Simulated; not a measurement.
# Nb5Sr2O8, a composed functional: a self-consistent calculation at fixed positions

Program: an electronic-structure code (development build), plane waves with its own PAW datasets. The cell is a crystal's, with a point defect. It was generated, and needn't be a real material.

## Input

Lengths are in Å, energies in eV and positions fractional. Keys for the starting density, mixing and convergence are left out.

```yaml
crystal:
  lattice:
    - [4.046232, 0.026523, 0.036882]
    - [0.026523, 4.09383, 0.044897]
    - [0.107272, 0.130584, 11.913693]
  atoms:
    - { symbol: Nb, position: [0.999209, 0.498219, 0.499982] }
    - { symbol: Nb, position: [0.495375, 0.000641, 0.499408] }
    - { symbol: Nb, position: [0.488293, 0.504604, 0.330419] }
    - { symbol: Nb, position: [0.493667, 0.503664, 0.664313] }
    - { symbol: Nb, position: [0.506113, 0.50578, 0.998284] }
    - { symbol: Sr, position: [0.001712, 0.004464, 0.165637] }
    - { symbol: Sr, position: [0.998802, 0.995872, 0.828076] }
    - { symbol: O, position: [0.99744, 0.494561, 0.326516] }
    - { symbol: O, position: [0.49405, 0.00267, 0.325036] }
    - { symbol: O, position: [0.999286, 0.490932, 0.678086] }
    - { symbol: O, position: [0.506539, 0.993503, 0.676068] }
    - { symbol: O, position: [0.491986, 0.50555, 0.158027] }
    - { symbol: O, position: [0.490608, 0.502344, 0.838033] }
    - { symbol: O, position: [0.00476, 0.510989, 0.001786] }
    - { symbol: O, position: [0.512514, 0.999035, 0.993483] }
kpoints:
  mp_grid: { grid: [5, 5, 2], shift: [0.5, 0.0, 0.0] }
magnetization:
  spin_polarized: false
scf:
  occupations: { method: gaussian, width: 0.0114 }
  lower_state_search: "off"
hamiltonian:
  pseudopotentials: { kind: paw }
  xc: { exchange: { b88: 0.12, rpw86: 0.88 }, correlation: pbesol }
basis:
  ecutwfc: 420
```

## Result

- Free energy: -34763.7582 eV per cell, -2317.5839 eV per atom (its zero depends on the PAW datasets)
- Energy extrapolated to zero smearing: -34763.7578 eV per cell
- Valence electrons: 133
- k-points at the start of the run: 26
- Spin: not polarised

Electrons near each atom are the smooth valence density's integral over a sphere (radii in Å: Nb 1.40, Sr 1.40, O 0.95). The spheres may overlap, only waves up to 11 Å⁻¹ are summed, and the values aren't ionic charges.

| Atom | Electrons |
|---|---|
| Nb 1 | 11.75 |
| Nb 2 | 11.72 |
| Nb 3 | 11.99 |
| Nb 4 | 11.98 |
| Nb 5 | 12.19 |
| Sr 6 | 8.02 |
| Sr 7 | 8.03 |
| O 8 | 5.84 |
| O 9 | 5.82 |
| O 10 | 5.83 |
| O 11 | 5.82 |
| O 12 | 5.82 |
| O 13 | 5.81 |
| O 14 | 5.77 |
| O 15 | 5.76 |

Long-wave Fourier components of the smooth valence density, as its integral over the cell times exp(-iG·r), in electrons:

| h k l | d, Å | Re | Im |
|---|---|---|---|
| 0 0 1 | 11.910 | -8.18 | 0.43 |
| 0 0 2 | 5.955 | 6.67 | 0.10 |
| 0 1 0 | 4.093 | -24.5 | 0.95 |
| 1 0 0 | 4.045 | -24.3 | -1.11 |
| 0 0 3 | 3.970 | 16.0 | -0.14 |
| 0 1 1 | 3.897 | 0.29 | 1.18 |
| 1 0 1 | 3.852 | -0.06 | 0.82 |
| 0 1 -1 | 3.845 | 0.88 | 0.58 |
| 1 0 -1 | 3.810 | 1.20 | 0.99 |
| 0 1 2 | 3.408 | -1.50 | 0.84 |
| 1 0 2 | 3.375 | -1.06 | 0.47 |
| 0 1 -2 | 3.339 | -1.37 | 0.01 |
| 1 0 -2 | 3.319 | -1.79 | 1.36 |
| 0 0 4 | 2.978 | 7.80 | 0.00 |

This state isn't known to be the ground state.
